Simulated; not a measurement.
# InP2O8Rb, r2SCAN: a self-consistent calculation at fixed positions

Program: an electronic-structure code (development build), plane waves with its own PAW datasets. The cell is a known structure type with other elements put in, at an estimated volume. It was generated, and needn't be a real material.

## Input

Lengths are in Å, energies in eV and positions fractional. Keys for the starting density, mixing and convergence are left out.

```yaml
crystal:
  lattice:
    - [4.800648, 0.0, 0.0]
    - [-2.400324, 4.157487, 0.0]
    - [0.0, 0.0, 9.180196]
  atoms:
    - { symbol: In, position: [0.0, 0.0, 0.5] }
    - { symbol: P, position: [0.33333, 0.66667, 0.6881] }
    - { symbol: P, position: [0.66667, 0.33333, 0.3119] }
    - { symbol: O, position: [0.33333, 0.66667, 0.848] }
    - { symbol: O, position: [0.66667, 0.33333, 0.152] }
    - { symbol: O, position: [0.351, 0.056, 0.3754] }
    - { symbol: O, position: [0.944, 0.295, 0.3754] }
    - { symbol: O, position: [0.705, 0.649, 0.3754] }
    - { symbol: O, position: [0.649, 0.944, 0.6246] }
    - { symbol: O, position: [0.056, 0.705, 0.6246] }
    - { symbol: O, position: [0.295, 0.351, 0.6246] }
    - { symbol: Rb, position: [0.0, 0.0, 0.0] }
kpoints:
  mp_grid: { grid: [4, 4, 2], shift: [0.0, 0.0, 0.0] }
magnetization:
  spin_polarized: false
scf:
  occupations: { method: cold, width: 0.1549 }
  lower_state_search: "off"
hamiltonian:
  pseudopotentials: { kind: paw }
  xc: r2scan
basis:
  ecutwfc: 500
```

## Result

- Free energy: -14956.9917 eV per cell, -1246.4160 eV per atom (its zero depends on the PAW datasets)
- Energy extrapolated to zero smearing: -14956.9993 eV per cell
- Valence electrons: 80
- k-points at the start of the run: 8
- Spin: not polarised

Electrons near each atom are the smooth valence density's integral over a sphere (radii in Å: In 1.40, P 1.39, O 0.95, Rb 1.40). The spheres may overlap, only waves up to 11 Å⁻¹ are summed, and the values aren't ionic charges.

| Atom | Electrons |
|---|---|
| In 1 | 12.74 |
| P 2 | 10.02 |
| P 3 | 10.02 |
| O 4 | 5.90 |
| O 5 | 5.90 |
| O 6 | 5.93 |
| O 7 | 5.93 |
| O 8 | 5.93 |
| O 9 | 5.93 |
| O 10 | 5.93 |
| O 11 | 5.93 |
| Rb 12 | 7.43 |

Long-wave Fourier components of the smooth valence density, as its integral over the cell times exp(-iG·r), in electrons:

| h k l | d, Å | Re | Im |
|---|---|---|---|
| 0 0 1 | 9.180 | -25.3 | 0.00 |
| 0 0 2 | 4.590 | 8.40 | 0.00 |
| 0 1 0 | 4.157 | 7.89 | 0.00 |
| 1 0 0 | 4.157 | 7.89 | 0.00 |
| 1 -1 0 | 4.157 | 7.89 | 0.00 |
| 0 1 1 | 3.787 | -20.4 | 0.00 |
| 0 1 -1 | 3.787 | 8.32 | 0.00 |
| 1 0 1 | 3.787 | 8.32 | 0.00 |
| 1 0 -1 | 3.787 | -20.4 | 0.00 |
| 1 -1 1 | 3.787 | -20.4 | 0.00 |
| 1 -1 -1 | 3.787 | 8.32 | 0.00 |
| 0 1 2 | 3.081 | 13.5 | 0.00 |
| 0 1 -2 | 3.081 | 15.7 | 0.00 |
| 1 0 2 | 3.081 | 15.7 | 0.00 |

This state isn't known to be the ground state.
